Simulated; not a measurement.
# SmN, PBE +U with spin-orbit coupling: a self-consistent calculation at fixed positions

Program: an electronic-structure code (development build), plane waves with its own PAW datasets. The cell is a known structure type with other elements put in, at an estimated volume. It was generated, and needn't be a real material.

## Input

Lengths are in Å, energies in eV and positions fractional. Keys for the starting density, mixing and convergence are left out.

```yaml
crystal:
  lattice:
    - [0.0, 2.50328211, 2.50328211]
    - [2.50328211, 0.0, 2.50328211]
    - [2.50328211, 2.50328211, 0.0]
  atoms:
    - { symbol: Sm, position: [0.0, 0.0, 0.0] }
    - { symbol: "N", position: [0.5, 0.5, 0.5] }
kpoints:
  mp_grid: { grid: [6, 6, 6], shift: [0.0, 0.0, 0.0] }
magnetization:
  noncollinear: true
  spin_orbit: true
scf:
  occupations: { method: fermi_dirac, width: 0.0835 }
hamiltonian:
  pseudopotentials: { kind: paw_fr }
  xc: pbe
  hubbard:
    projectors: all-electron-ortho-atomic
    sites: [{ species: Sm, l: f, u: 3.43, j: 0.62 }]
    double_counting: amf
basis:
  ecutwfc: 420
```

## Result

- Free energy: -8641.5555 eV per cell, -4320.7777 eV per atom (its zero depends on the PAW datasets)
- Energy extrapolated to zero smearing: -8641.5290 eV per cell
- Valence electrons: 21
- k-points at the start of the run: 16
- Spin: spinor wavefunctions, with every site's spin moment under 0.01 μB

Electrons near each atom are the smooth valence density's integral over a sphere (radii in Å: Sm 1.40, N 1.02). The spheres may overlap, only waves up to 11 Å⁻¹ are summed, and the values aren't ionic charges.

| Atom | Electrons |
|---|---|
| Sm 1 | 13.85 |
| N 2 | 4.76 |

Eigenvalues of the Hubbard occupation matrices (spin and orbital together):

- Sm 1 4f: 0.00 0.00 0.01 0.01 0.01 0.01 0.02 0.02 0.86 0.86 0.86 0.86 0.97 0.97

Long-wave Fourier components of the smooth valence density, as its integral over the cell times exp(-iG·r), in electrons:

| h k l | d, Å | Re | Im |
|---|---|---|---|
| 0 0 1 | 2.890 | 5.02 | 0.00 |
| 0 1 0 | 2.890 | 5.02 | 0.00 |
| 1 0 0 | 2.890 | 5.02 | 0.00 |
| 1 1 1 | 2.890 | 5.02 | 0.00 |
| 0 1 1 | 2.503 | 10.1 | 0.00 |
| 1 0 1 | 2.503 | 10.1 | 0.00 |
| 1 1 0 | 2.503 | 10.1 | 0.00 |
| 0 1 -1 | 1.770 | 5.53 | 0.00 |
| 1 0 -1 | 1.770 | 5.53 | 0.00 |
| 1 1 2 | 1.770 | 5.53 | 0.00 |
| 1 2 1 | 1.770 | 5.53 | 0.00 |
| 1 -1 0 | 1.770 | 5.53 | 0.00 |
| 2 1 1 | 1.770 | 5.53 | 0.00 |
| 0 1 2 | 1.510 | 1.68 | 0.00 |

A later search on this cell and these settings reached a state 838 meV per atom lower, so the state above isn't the ground state. An open f shell has many self-consistent states, and a run often ends in a higher one.
